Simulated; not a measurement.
# AuRh3, revPBE with spin-orbit coupling: a self-consistent calculation at fixed positions

Program: an electronic-structure code (development build), plane waves with its own PAW datasets. The cell is a known structure type with other elements put in, then strained and with its atoms displaced. It was generated, and needn't be a real material.

## Input

Lengths are in Å, energies in eV and positions fractional. Keys for the starting density, mixing and convergence are left out.

```yaml
crystal:
  lattice:
    - [3.893294, 0.006293, 0.016104]
    - [0.006293, 3.856973, 0.006751]
    - [0.016104, 0.006751, 3.851961]
  atoms:
    - { symbol: Au, position: [0.97951, 0.022979, 0.013242] }
    - { symbol: Rh, position: [0.003134, 0.477449, 0.495197] }
    - { symbol: Rh, position: [0.500338, 0.994796, 0.470065] }
    - { symbol: Rh, position: [0.509836, 0.469364, 0.995297] }
kpoints:
  mp_grid: { grid: [5, 5, 5], shift: [0.5, 0.0, 0.0] }
magnetization:
  noncollinear: true
  spin_orbit: true
scf:
  occupations: { method: fermi_dirac }
hamiltonian:
  pseudopotentials: { kind: paw_fr }
  xc: revpbe
basis:
  ecutwfc: 420
```

## Result

- Free energy: -32425.7419 eV per cell, -8106.4355 eV per atom (its zero depends on the PAW datasets)
- Energy extrapolated to zero smearing: -32425.6244 eV per cell
- Valence electrons: 70
- k-points at the start of the run: 63
- Spin: spinor wavefunctions, with every site's spin moment under 0.01 μB

Electrons near each atom are the smooth valence density's integral over a sphere (radii in Å: Au 1.40, Rh 1.40). The spheres may overlap, only waves up to 11 Å⁻¹ are summed, and the values aren't ionic charges.

| Atom | Electrons |
|---|---|
| Au 1 | 18.20 |
| Rh 2 | 16.37 |
| Rh 3 | 16.38 |
| Rh 4 | 16.39 |

Long-wave Fourier components of the smooth valence density, as its integral over the cell times exp(-iG·r), in electrons:

| h k l | d, Å | Re | Im |
|---|---|---|---|
| 1 0 0 | 3.893 | 1.20 | 2.37 |
| 0 1 0 | 3.857 | 1.49 | -5.82 |
| 0 0 1 | 3.852 | 1.45 | -3.54 |
| 1 0 1 | 2.750 | 0.68 | 2.54 |
| 1 1 0 | 2.744 | 0.84 | -0.38 |
| 1 -1 0 | 2.736 | 0.27 | 2.32 |
| 0 1 1 | 2.730 | 0.91 | -5.03 |
| 1 0 -1 | 2.727 | 0.48 | 1.76 |
| 0 1 -1 | 2.721 | 1.01 | 0.37 |
| 1 1 1 | 2.244 | 31.4 | 3.31 |
| 1 -1 1 | 2.234 | 31.2 | 0.00 |
| 1 -1 -1 | 2.227 | 30.4 | -2.48 |
| 1 1 -1 | 2.226 | 31.3 | 0.83 |
| 2 0 0 | 1.947 | 25.6 | 0.64 |

This state isn't known to be the ground state.
